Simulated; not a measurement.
# CaPb2, a composed functional: a self-consistent calculation at fixed positions

Program: an electronic-structure code (development build), plane waves with its own PAW datasets. The cell is a known structure type with other elements put in, then strained and with its atoms displaced. It was generated, and needn't be a real material.

## Input

Lengths are in Å, energies in eV and positions fractional. Keys for the starting density, mixing and convergence are left out.

```yaml
crystal:
  lattice:
    - [1.989907, 3.482319, -0.012123]
    - [-1.979162, 3.476115, 0.034944]
    - [-0.073123, 0.020469, 6.231877]
  atoms:
    - { symbol: Ca, position: [0.042038, 0.986724, 0.045631] }
    - { symbol: Pb, position: [0.360216, 0.327206, 0.194215] }
    - { symbol: Pb, position: [0.696966, 0.707451, 0.724075] }
kpoints:
  mp_grid: { grid: [3, 3, 2], shift: [0, 0, 0] }
magnetization:
  spin_polarized: false
scf:
  occupations: { method: gaussian, width: 0.039 }
hamiltonian:
  pseudopotentials: { kind: paw }
  xc: { exchange: pbesol, correlation: pbesol, exx: { coeff: 0.43 } }
basis:
  ecutwfc: 420
```

## Result

The hybrid ran on the mesh above. Its free energy and density were then corrected to a 5×5×3 mesh, by adding the change that a PBEsol run showed between the two meshes.

- Free energy: -25458.6991 eV per cell, -8486.2330 eV per atom (its zero depends on the PAW datasets)
- Valence electrons: 38
- k-points at the start of the run: 10
- Spin: not polarised

Electrons near each atom are the smooth valence density's integral over a sphere (radii in Å: Ca 1.40, Pb 1.40). The spheres may overlap, only waves up to 11 Å⁻¹ are summed, and the values aren't ionic charges.

| Atom | Electrons |
|---|---|
| Ca 1 | 9.11 |
| Pb 2 | 12.34 |
| Pb 3 | 11.94 |

Long-wave Fourier components of the smooth valence density, as its integral over the cell times exp(-iG·r), in electrons:

| h k l | d, Å | Re | Im |
|---|---|---|---|
| 0 0 1 | 6.231 | 10.2 | -1.86 |
| 1 1 0 | 3.479 | -4.21 | 1.97 |
| 1 0 0 | 3.452 | -2.22 | -0.15 |
| 0 1 0 | 3.442 | -0.05 | 1.17 |
| 0 0 2 | 3.115 | -8.30 | -10.7 |
| 1 1 1 | 3.046 | 15.7 | -2.83 |
| 0 1 1 | 3.044 | -8.80 | -3.24 |
| 1 0 -1 | 3.042 | 16.8 | -5.12 |
| 1 1 -1 | 3.029 | -5.11 | 7.09 |
| 1 0 1 | 2.998 | -8.80 | -3.97 |
| 0 1 -1 | 2.983 | 17.4 | -2.75 |
| 0 1 2 | 2.338 | 5.77 | -1.34 |
| 1 0 -2 | 2.333 | 9.63 | -3.18 |
| 1 1 2 | 2.329 | 11.3 | -1.14 |

This state isn't known to be the ground state.
